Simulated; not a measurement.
# B4Tm2C4LuGa3, r2SCAN: a self-consistent calculation at fixed positions

Program: an electronic-structure code (development build), plane waves with its own PAW datasets. The cell is a stack of two films. It was generated, and needn't be a real material.

## Input

Lengths are in Å, energies in eV and positions fractional. Keys for the starting density, mixing and convergence are left out.

```yaml
crystal:
  lattice:
    - [4.703355, -0.196172, 0.012919]
    - [-0.157907, 3.698135, -0.00098]
    - [0.026777, -0.002524, 9.45071]
  atoms:
    - { symbol: B, position: [0.770818, 0.821967, 0.067953] }
    - { symbol: B, position: [0.270817, 0.807772, 0.490784] }
    - { symbol: B, position: [0.049056, 0.82125, 0.215923] }
    - { symbol: B, position: [0.550703, 0.823354, 0.343707] }
    - { symbol: Tm, position: [0.923369, 0.328762, 0.404238] }
    - { symbol: Tm, position: [0.405723, 0.303522, 0.135693] }
    - { symbol: C, position: [0.564191, 0.821149, 0.508895] }
    - { symbol: C, position: [0.070532, 0.813398, 0.048798] }
    - { symbol: C, position: [0.259382, 0.818376, 0.3212] }
    - { symbol: C, position: [0.753433, 0.817927, 0.226467] }
    - { symbol: Lu, position: [0.148183, 0.625575, 0.853941] }
    - { symbol: Ga, position: [0.654192, 0.611333, 0.656793] }
    - { symbol: Ga, position: [0.670623, 0.131121, 0.862681] }
    - { symbol: Ga, position: [0.149044, 0.112132, 0.656349] }
kpoints:
  mp_grid: { grid: [4, 5, 2], shift: [0.5, 0.5, 0.0] }
magnetization:
  spin_polarized: false
scf:
  occupations: { method: methfessel_paxton, width: 0.1277 }
  lower_state_search: standard
hamiltonian:
  pseudopotentials: { kind: paw }
  xc: r2scan
basis:
  ecutwfc: 500
```

## Result

- Free energy: -53587.3240 eV per cell, -3827.6660 eV per atom (its zero depends on the PAW datasets)
- Energy extrapolated to zero smearing: -53587.3284 eV per cell
- Valence electrons: 138
- k-points at the start of the run: 20
- Spin: not polarised

Electrons near each atom are the smooth valence density's integral over a sphere (radii in Å: B 1.15, Tm 1.40, C 1.06, Lu 1.40, Ga 1.40). The spheres may overlap, only waves up to 11 Å⁻¹ are summed, and the values aren't ionic charges.

| Atom | Electrons |
|---|---|
| B 1 | 3.81 |
| B 2 | 3.88 |
| B 3 | 4.61 |
| B 4 | 4.49 |
| Tm 5 | 21.16 |
| Tm 6 | 21.11 |
| C 7 | 4.64 |
| C 8 | 4.45 |
| C 9 | 4.73 |
| C 10 | 4.74 |
| Lu 11 | 23.40 |
| Ga 12 | 12.82 |
| Ga 13 | 12.19 |
| Ga 14 | 12.42 |

Long-wave Fourier components of the smooth valence density, as its integral over the cell times exp(-iG·r), in electrons:

| h k l | d, Å | Re | Im |
|---|---|---|---|
| 0 0 1 | 9.451 | 2.73 | 5.76 |
| 0 0 2 | 4.725 | -9.76 | 8.82 |
| 1 0 0 | 4.691 | 8.56 | -8.99 |
| 1 0 1 | 4.211 | -9.06 | -8.23 |
| 1 0 -1 | 4.192 | -15.3 | -22.1 |
| 0 1 0 | 3.688 | -12.9 | -8.59 |
| 0 1 -1 | 3.436 | 15.2 | 4.40 |
| 0 1 1 | 3.436 | -17.9 | 2.99 |
| 1 0 2 | 3.338 | -3.91 | 35.2 |
| 1 0 -2 | 3.320 | 11.2 | -24.4 |
| 0 0 3 | 3.150 | -15.8 | -9.04 |
| 1 -1 0 | 3.026 | -9.13 | -0.36 |
| 0 1 -2 | 2.908 | 6.92 | 3.37 |
| 0 1 2 | 2.907 | -5.74 | -11.6 |

This state isn't known to be the ground state.
